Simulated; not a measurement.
# Y4Ge6Cl2Mn2, a composed functional: a self-consistent calculation at fixed positions

Program: an electronic-structure code (development build), plane waves with its own PAW datasets. The cell is a known structure type with other elements put in, at an estimated volume. It was generated, and needn't be a real material.

## Input

Lengths are in Å, energies in eV and positions fractional. Keys for the starting density, mixing and convergence are left out.

```yaml
crystal:
  lattice:
    - [4.097789, 0.0, 0.0]
    - [0.0, 4.097789, 0.0]
    - [0.0, 0.0, 15.719585]
  atoms:
    - { symbol: "Y", position: [0.25, 0.25, 0.34372] }
    - { symbol: "Y", position: [0.75, 0.75, 0.65628] }
    - { symbol: Ge, position: [0.75, 0.25, 0.2311] }
    - { symbol: Ge, position: [0.25, 0.75, 0.2311] }
    - { symbol: Ge, position: [0.25, 0.75, 0.7689] }
    - { symbol: Ge, position: [0.75, 0.25, 0.7689] }
    - { symbol: Cl, position: [0.75, 0.75, 0.4264] }
    - { symbol: Cl, position: [0.25, 0.25, 0.5736] }
    - { symbol: Ge, position: [0.75, 0.75, 0.0734] }
    - { symbol: Ge, position: [0.25, 0.25, 0.9266] }
    - { symbol: "Y", position: [0.25, 0.25, 0.09083] }
    - { symbol: "Y", position: [0.75, 0.75, 0.90917] }
    - { symbol: Mn, position: [0.75, 0.75, 0.2103] }
    - { symbol: Mn, position: [0.25, 0.25, 0.7897] }
kpoints:
  mp_grid: { grid: [5, 5, 2], shift: [0.5, 0.5, 0.5] }
magnetization:
  spin_polarized: false
scf:
  occupations: { method: fermi_dirac, width: 0.0689 }
  lower_state_search: "off"
hamiltonian:
  pseudopotentials: { kind: paw }
  xc: { exchange: pbe, correlation: pbe }
basis:
  ecutwfc: 420
```

## Result

- Free energy: -51124.7499 eV per cell, -3651.7678 eV per atom (its zero depends on the PAW datasets)
- Energy extrapolated to zero smearing: -51124.6903 eV per cell
- Valence electrons: 172
- k-points at the start of the run: 6
- Spin: not polarised

Electrons near each atom are the smooth valence density's integral over a sphere (radii in Å: Y 1.40, Ge 1.40, Cl 1.28, Mn 1.40). The spheres may overlap, only waves up to 11 Å⁻¹ are summed, and the values aren't ionic charges.

| Atom | Electrons |
|---|---|
| Y 1 | 9.00 |
| Y 2 | 9.00 |
| Ge 3 | 13.85 |
| Ge 4 | 13.85 |
| Ge 5 | 13.85 |
| Ge 6 | 13.85 |
| Cl 7 | 6.18 |
| Cl 8 | 6.18 |
| Ge 9 | 13.39 |
| Ge 10 | 13.39 |
| Y 11 | 9.07 |
| Y 12 | 9.07 |
| Mn 13 | 16.27 |
| Mn 14 | 16.27 |

Long-wave Fourier components of the smooth valence density, as its integral over the cell times exp(-iG·r), in electrons:

| h k l | d, Å | Re | Im |
|---|---|---|---|
| 0 0 1 | 15.720 | 32.4 | 0.00 |
| 0 0 2 | 7.860 | -51.7 | 0.00 |
| 0 0 3 | 5.240 | -18.6 | 0.00 |
| 0 1 1 | 3.965 | 18.9 | 0.00 |
| 0 1 -1 | 3.965 | -18.9 | 0.00 |
| 1 0 1 | 3.965 | 18.9 | 0.00 |
| 1 0 -1 | 3.965 | -18.9 | 0.00 |
| 0 0 4 | 3.930 | 25.8 | 0.00 |
| 0 1 2 | 3.634 | 21.2 | 0.00 |
| 0 1 -2 | 3.634 | -21.2 | 0.00 |
| 1 0 2 | 3.634 | 21.2 | 0.00 |
| 1 0 -2 | 3.634 | -21.2 | 0.00 |
| 0 1 3 | 3.228 | -1.94 | 0.00 |
| 0 1 -3 | 3.228 | 1.94 | 0.00 |

This state isn't known to be the ground state.
